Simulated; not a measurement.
# Mg2Cu2O6, a composed functional: a self-consistent calculation at fixed positions

Program: an electronic-structure code (development build), plane waves with its own PAW datasets. The cell is a known structure type with other elements put in, at an estimated volume. It was generated, and needn't be a real material.

## Input

Lengths are in Å, energies in eV and positions fractional. Keys for the starting density, mixing and convergence are left out.

```yaml
crystal:
  lattice:
    - [2.49397167, 4.3196837, 0.0]
    - [-2.49397167, 4.3196837, 0.0]
    - [-2.49397167, 1.43989125, 4.57145312]
  atoms:
    - { symbol: Mg, position: [0.35986, 0.28028, 0.07958] }
    - { symbol: Mg, position: [0.64014, 0.71972, 0.92042] }
    - { symbol: Cu, position: [0.1459, 0.7082, 0.4377] }
    - { symbol: Cu, position: [0.8541, 0.2918, 0.5623] }
    - { symbol: O, position: [0.5649, 0.21076, 0.73725] }
    - { symbol: O, position: [0.22434, 0.82765, 0.73725] }
    - { symbol: O, position: [0.94801, 0.48709, 0.73725] }
    - { symbol: O, position: [0.4351, 0.78924, 0.26275] }
    - { symbol: O, position: [0.77566, 0.17235, 0.26275] }
    - { symbol: O, position: [0.05199, 0.51291, 0.26275] }
kpoints:
  mp_grid: { grid: [5, 5, 4], shift: [0.0, 0.0, 0.5] }
magnetization:
  spin_polarized: false
scf:
  occupations: { method: fermi_dirac, width: 0.0346 }
  lower_state_search: "off"
hamiltonian:
  pseudopotentials: { kind: paw }
  xc: { exchange: { b88: 0.65, slater: 0.35 }, correlation: pbe }
basis:
  ecutwfc: 420
```

## Result

- Free energy: -20379.8565 eV per cell, -2037.9856 eV per atom (its zero depends on the PAW datasets)
- Energy extrapolated to zero smearing: -20379.8296 eV per cell
- Valence electrons: 94
- k-points at the start of the run: 50
- Spin: not polarised

Electrons near each atom are the smooth valence density's integral over a sphere (radii in Å: Mg 1.40, Cu 1.40, O 0.95). The spheres may overlap, only waves up to 11 Å⁻¹ are summed, and the values aren't ionic charges.

| Atom | Electrons |
|---|---|
| Mg 1 | 9.77 |
| Mg 2 | 9.77 |
| Cu 3 | 19.76 |
| Cu 4 | 19.76 |
| O 5 | 5.62 |
| O 6 | 5.62 |
| O 7 | 5.62 |
| O 8 | 5.62 |
| O 9 | 5.62 |
| O 10 | 5.62 |

Long-wave Fourier components of the smooth valence density, as its integral over the cell times exp(-iG·r), in electrons:

| h k l | d, Å | Re | Im |
|---|---|---|---|
| 0 0 1 | 4.572 | -18.5 | 0.00 |
| 0 1 1 | 4.120 | 11.3 | 0.00 |
| 1 0 0 | 4.120 | 11.3 | 0.00 |
| 1 1 0 | 4.120 | 11.3 | 0.00 |
| 0 1 0 | 3.655 | -13.7 | 0.00 |
| 1 0 -1 | 3.655 | -13.7 | 0.00 |
| 1 1 1 | 3.655 | -13.7 | 0.00 |
| 0 1 2 | 2.686 | -33.9 | 0.00 |
| 1 0 1 | 2.686 | -33.9 | 0.00 |
| 1 1 -1 | 2.686 | -33.9 | 0.00 |
| 1 2 1 | 2.494 | 28.0 | 0.00 |
| 1 -1 -1 | 2.494 | 28.0 | 0.00 |
| 2 1 0 | 2.494 | 28.0 | 0.00 |
| 0 1 -1 | 2.316 | -0.42 | 0.00 |

This state isn't known to be the ground state.
